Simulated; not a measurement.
# Zn2Ti2O6, PBE with on-site exact exchange: a self-consistent calculation at fixed positions

Program: an electronic-structure code (development build), plane waves with its own PAW datasets. The cell is a known structure type with other elements put in, at an estimated volume. It was generated, and needn't be a real material.

## Input

Lengths are in Å, energies in eV and positions fractional. Keys for the starting density, mixing and convergence are left out.

```yaml
crystal:
  lattice:
    - [3.61707518, 0.0, 0.0]
    - [0.0, 3.61707518, 0.0]
    - [0.0, 0.0, 7.23415036]
  atoms:
    - { symbol: Zn, position: [0.0, 0.0, 0.0] }
    - { symbol: Zn, position: [0.0, 0.0, 0.5] }
    - { symbol: Ti, position: [0.5, 0.5, 0.25] }
    - { symbol: Ti, position: [0.5, 0.5, 0.75] }
    - { symbol: O, position: [0.0, 0.5, 0.25] }
    - { symbol: O, position: [0.0, 0.5, 0.75] }
    - { symbol: O, position: [0.5, 0.0, 0.25] }
    - { symbol: O, position: [0.5, 0.0, 0.75] }
    - { symbol: O, position: [0.5, 0.5, 0.0] }
    - { symbol: O, position: [0.5, 0.5, 0.5] }
kpoints:
  mp_grid: { grid: [5, 5, 3], shift: [0.0, 0.0, 0.0] }
magnetization:
  spin_polarized: false
scf:
  occupations: { method: tetrahedron }
hamiltonian:
  pseudopotentials: { kind: paw }
  xc: pbe
  hubbard:
    projectors: all-electron-ortho-atomic
    sites: [{ species: Ti, l: d, exx: { coeff: 0.23 } }]
basis:
  ecutwfc: 420
```

## Result

- Free energy: -15036.9356 eV per cell, -1503.6936 eV per atom (its zero depends on the PAW datasets)
- Valence electrons: 84
- k-points at the start of the run: 12
- Spin: not polarised

Electrons near each atom are the smooth valence density's integral over a sphere (radii in Å: Zn 1.40, Ti 1.40, O 0.95). The spheres may overlap, only waves up to 11 Å⁻¹ are summed, and the values aren't ionic charges.

| Atom | Electrons |
|---|---|
| Zn 1 | 10.63 |
| Zn 2 | 10.63 |
| Ti 3 | 13.84 |
| Ti 4 | 13.84 |
| O 5 | 5.89 |
| O 6 | 5.89 |
| O 7 | 5.89 |
| O 8 | 5.89 |
| O 9 | 5.89 |
| O 10 | 5.89 |

Eigenvalues of the Hubbard occupation matrices (for one spin):

- Ti 3 3d: 0.18 0.18 0.18 0.31 0.31
- Ti 4 3d: 0.18 0.18 0.18 0.31 0.31

Long-wave Fourier components of the smooth valence density, as the integral over the cell of the density times exp(-iG·r), in electrons:

| h k l | d, Å | Re | Im |
|---|---|---|---|
| 0 0 2 | 3.617 | -8.13 | 0.00 |
| 0 1 0 | 3.617 | -8.13 | 0.00 |
| 1 0 0 | 3.617 | -8.13 | 0.00 |
| 0 1 2 | 2.558 | 19.6 | 0.00 |
| 0 1 -2 | 2.558 | 19.6 | 0.00 |
| 1 0 2 | 2.558 | 19.6 | 0.00 |
| 1 0 -2 | 2.558 | 19.6 | 0.00 |
| 1 1 0 | 2.558 | 19.6 | 0.00 |
| 1 -1 0 | 2.558 | 19.6 | 0.00 |
| 1 1 2 | 2.088 | 22.8 | 0.00 |
| 1 1 -2 | 2.088 | 22.8 | 0.00 |
| 1 -1 2 | 2.088 | 22.8 | 0.00 |
| 1 -1 -2 | 2.088 | 22.8 | 0.00 |
| 0 0 4 | 1.808 | 36.2 | 0.00 |

This state isn't known to be the ground state.
